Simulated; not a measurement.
# Ba2Mg2F8, PBE: a self-consistent calculation at fixed positions

Program: an electronic-structure code (development build), plane waves with its own PAW datasets. The cell is strained, with displaced atoms. It was generated, and needn't be a real material.

## Input

Lengths are in Å, energies in eV and positions fractional. Keys for the starting density, mixing and convergence are left out.

```yaml
crystal:
  lattice:
    - [4.023461, -0.018397, -0.119621]
    - [2.044078, -7.048638, 0.11338]
    - [0.168682, 0.138898, -5.630255]
  atoms:
    - { symbol: Ba, position: [0.867019, 0.280789, 0.465129] }
    - { symbol: Ba, position: [0.168312, 0.684296, 0.975184] }
    - { symbol: Mg, position: [0.414817, 0.18715, 0.017504] }
    - { symbol: Mg, position: [0.532934, 0.86872, 0.496183] }
    - { symbol: F, position: [0.297966, 0.406842, 0.205686] }
    - { symbol: F, position: [0.691777, 0.618458, 0.697134] }
    - { symbol: F, position: [0.406807, 0.321214, 0.738555] }
    - { symbol: F, position: [0.684793, 0.66864, 0.244357] }
    - { symbol: F, position: [0.496254, 0.059826, 0.304765] }
    - { symbol: F, position: [0.531861, 0.946431, 0.834344] }
    - { symbol: F, position: [0.945528, 0.161428, 0.991549] }
    - { symbol: F, position: [0.084206, 0.858148, 0.505457] }
kpoints:
  mp_grid: { grid: [5, 3, 3], shift: [0.0, 0.5, 0.5] }
magnetization:
  spin_polarized: false
scf:
  occupations: { method: fermi_dirac }
  lower_state_search: "off"
hamiltonian:
  pseudopotentials: { kind: paw }
  xc: pbe
basis:
  ecutwfc: 420
```

## Result

- Free energy: -22233.8299 eV per cell, -1852.8192 eV per atom (its zero depends on the PAW datasets)
- Energy extrapolated to zero smearing: -22233.8299 eV per cell
- Valence electrons: 96
- k-points at the start of the run: 23
- Spin: not polarised

Electrons near each atom are the smooth valence density's integral over a sphere (radii in Å: Ba 1.40, Mg 1.40, F 0.96). The spheres may overlap, only waves up to 11 Å⁻¹ are summed, and the values aren't ionic charges.

| Atom | Electrons |
|---|---|
| Ba 1 | 7.45 |
| Ba 2 | 7.44 |
| Mg 3 | 10.59 |
| Mg 4 | 10.46 |
| F 5 | 6.80 |
| F 6 | 6.75 |
| F 7 | 6.79 |
| F 8 | 6.76 |
| F 9 | 6.83 |
| F 10 | 6.78 |
| F 11 | 6.75 |
| F 12 | 6.76 |

Long-wave Fourier components of the smooth valence density, as its integral over the cell times exp(-iG·r), in electrons:

| h k l | d, Å | Re | Im |
|---|---|---|---|
| 0 1 0 | 7.033 | 8.55 | -2.20 |
| 0 0 1 | 5.618 | 0.61 | -1.60 |
| 0 1 -1 | 4.500 | -0.17 | -13.2 |
| 0 1 1 | 4.287 | -5.75 | -12.6 |
| 1 1 0 | 3.875 | -16.4 | 1.10 |
| 1 0 0 | 3.852 | -21.1 | -0.86 |
| 0 2 0 | 3.516 | -12.1 | -0.27 |
| 1 0 1 | 3.288 | -2.05 | -10.3 |
| 1 1 1 | 3.258 | 0.33 | 14.4 |
| 1 1 -1 | 3.126 | -3.55 | 7.02 |
| 1 0 -1 | 3.076 | 2.50 | -7.15 |
| 1 2 0 | 3.068 | 6.25 | -3.62 |
| 0 2 -1 | 3.050 | 1.64 | -19.2 |
| 1 -1 0 | 3.034 | 2.55 | -1.23 |

This state isn't known to be the ground state.
